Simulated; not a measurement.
# Bi2Co2O6, PBE: a self-consistent calculation at fixed positions

Program: an electronic-structure code (development build), plane waves with its own PAW datasets. The cell is a known structure type with other elements put in, at an estimated volume. It was generated, and needn't be a real material.

## Input

Lengths are in Å, energies in eV and positions fractional. Keys for the starting density, mixing and convergence are left out.

```yaml
crystal:
  lattice:
    - [2.82227044, 4.88830835, 0.0]
    - [-2.82227044, 4.88830835, 0.0]
    - [0.0, -3.25887223, 4.68262369]
  atoms:
    - { symbol: Bi, position: [0.0, 0.0, 0.0] }
    - { symbol: Bi, position: [0.5, 0.5, 0.5] }
    - { symbol: Co, position: [0.22083, 0.22083, 0.66249], spin: 3.0 }
    - { symbol: Co, position: [0.72083, 0.72083, 0.16249], spin: -3.0 }
    - { symbol: O, position: [0.40086, 0.52216, 0.85798] }
    - { symbol: O, position: [0.93496, 0.40086, 0.85798] }
    - { symbol: O, position: [0.52216, 0.93496, 0.85798] }
    - { symbol: O, position: [0.43496, 0.02216, 0.35798] }
    - { symbol: O, position: [0.02216, 0.90086, 0.35798] }
    - { symbol: O, position: [0.90086, 0.43496, 0.35798] }
kpoints:
  mp_grid: { grid: [4, 4, 4], shift: [0.0, 0.0, 0.0] }
magnetization:
  spin_polarized: true
scf:
  occupations: { method: fermi_dirac }
hamiltonian:
  pseudopotentials: { kind: paw }
  xc: pbe
basis:
  ecutwfc: 420
```

## Result

- Free energy: -38444.9136 eV per cell, -3844.4914 eV per atom (its zero depends on the PAW datasets)
- Energy extrapolated to zero smearing: -38444.7597 eV per cell
- Valence electrons: 100
- k-points at the start of the run: 14
- Spin: collinear
- Total spin moment of the cell: about 0.0 μB

Electrons near each atom are the smooth valence density's integral over a sphere (radii in Å: Bi 1.40, Co 1.39, O 0.95). The spheres may overlap, only waves up to 11 Å⁻¹ are summed, and the values aren't ionic charges. The spin moments are the program's own, from other spheres that don't overlap.

| Atom | Electrons | Spin moment, μB |
|---|---|---|
| Bi 1 | 12.60 | 0.00 |
| Bi 2 | 12.60 | 0.00 |
| Co 3 | 16.73 | 2.33 |
| Co 4 | 16.73 | -2.33 |
| O 5 | 5.61 | 0.07 |
| O 6 | 5.61 | 0.07 |
| O 7 | 5.61 | 0.07 |
| O 8 | 5.61 | -0.07 |
| O 9 | 5.61 | -0.07 |
| O 10 | 5.61 | -0.07 |

Long-wave Fourier components of the smooth valence density, as the integral over the cell of the density times exp(-iG·r), in electrons:

| h k l | d, Å | Re | Im |
|---|---|---|---|
| 1 1 0 | 4.012 | -12.2 | -16.7 |
| 0 1 -1 | 4.012 | -12.2 | 16.7 |
| 1 0 -1 | 4.012 | -12.2 | 16.7 |
| 0 1 1 | 2.852 | 28.3 | 10.0 |
| 1 0 1 | 2.852 | 28.3 | 10.0 |
| 1 1 -2 | 2.852 | 28.3 | -10.0 |
| 2 1 -1 | 2.822 | 29.2 | 0.00 |
| 1 2 -1 | 2.822 | 29.2 | 0.00 |
| 1 -1 0 | 2.822 | 29.2 | 0.00 |
| 1 2 0 | 2.417 | -8.38 | 6.70 |
| 1 -1 1 | 2.417 | -8.38 | 6.70 |
| 1 -1 -1 | 2.417 | 8.38 | 6.70 |
| 2 1 0 | 2.417 | 8.38 | -6.70 |
| 2 1 -2 | 2.417 | -8.38 | -6.70 |

This state isn't known to be the ground state.
